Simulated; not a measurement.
# P3Sb2, PBE: a self-consistent calculation at fixed positions

Program: an electronic-structure code (development build), plane waves with its own PAW datasets. The cell is a known structure type with other elements put in, then strained and with its atoms displaced. It was generated, and needn't be a real material.

## Input

Lengths are in Å, energies in eV and positions fractional. Keys for the starting density, mixing and convergence are left out.

```yaml
crystal:
  lattice:
    - [2.351253, 4.055782, -0.000286]
    - [-2.313862, 4.034195, -0.021684]
    - [0.033825, -0.020052, 7.332217]
  atoms:
    - { symbol: P, position: [0.024153, 0.992927, 0.99788] }
    - { symbol: Sb, position: [0.354227, 0.338685, 0.228767] }
    - { symbol: Sb, position: [0.665058, 0.646687, 0.795191] }
    - { symbol: P, position: [0.297092, 0.369991, 0.630426] }
    - { symbol: P, position: [0.700909, 0.683316, 0.339601] }
kpoints:
  mp_grid: { grid: [5, 5, 3], shift: [0.0, 0.0, 0.0] }
magnetization:
  spin_polarized: false
scf:
  occupations: { method: fermi_dirac }
  lower_state_search: "off"
hamiltonian:
  pseudopotentials: { kind: paw }
  xc: pbe
basis:
  ecutwfc: 420
```

## Result

- Free energy: -15232.5759 eV per cell, -3046.5152 eV per atom (its zero depends on the PAW datasets)
- Energy extrapolated to zero smearing: -15232.5020 eV per cell
- Valence electrons: 45
- k-points at the start of the run: 38
- Spin: not polarised

Electrons near each atom are the smooth valence density's integral over a sphere (radii in Å: P 1.39, Sb 1.40). The spheres may overlap, only waves up to 11 Å⁻¹ are summed, and the values aren't ionic charges.

| Atom | Electrons |
|---|---|
| P 1 | 4.03 |
| Sb 2 | 12.86 |
| Sb 3 | 12.81 |
| P 4 | 4.03 |
| P 5 | 4.07 |

Long-wave Fourier components of the smooth valence density, as its integral over the cell times exp(-iG·r), in electrons:

| h k l | d, Å | Re | Im |
|---|---|---|---|
| 0 0 1 | 7.332 | 4.65 | -0.84 |
| 1 0 0 | 4.057 | -10.9 | 0.30 |
| 1 1 0 | 4.045 | -8.53 | 0.37 |
| 0 1 0 | 4.025 | -12.4 | 0.09 |
| 0 0 2 | 3.666 | -17.1 | 2.59 |
| 1 0 1 | 3.558 | -11.5 | 2.62 |
| 1 1 -1 | 3.550 | -12.7 | -2.67 |
| 0 1 -1 | 3.544 | 14.5 | 2.08 |
| 1 0 -1 | 3.542 | 13.5 | 0.06 |
| 1 1 1 | 3.533 | 17.8 | -1.64 |
| 0 1 1 | 3.512 | -11.3 | 0.34 |
| 1 0 2 | 2.727 | 1.88 | -1.22 |
| 0 1 -2 | 2.725 | 17.2 | 1.86 |
| 1 1 -2 | 2.724 | -0.84 | 0.26 |

This state isn't known to be the ground state.
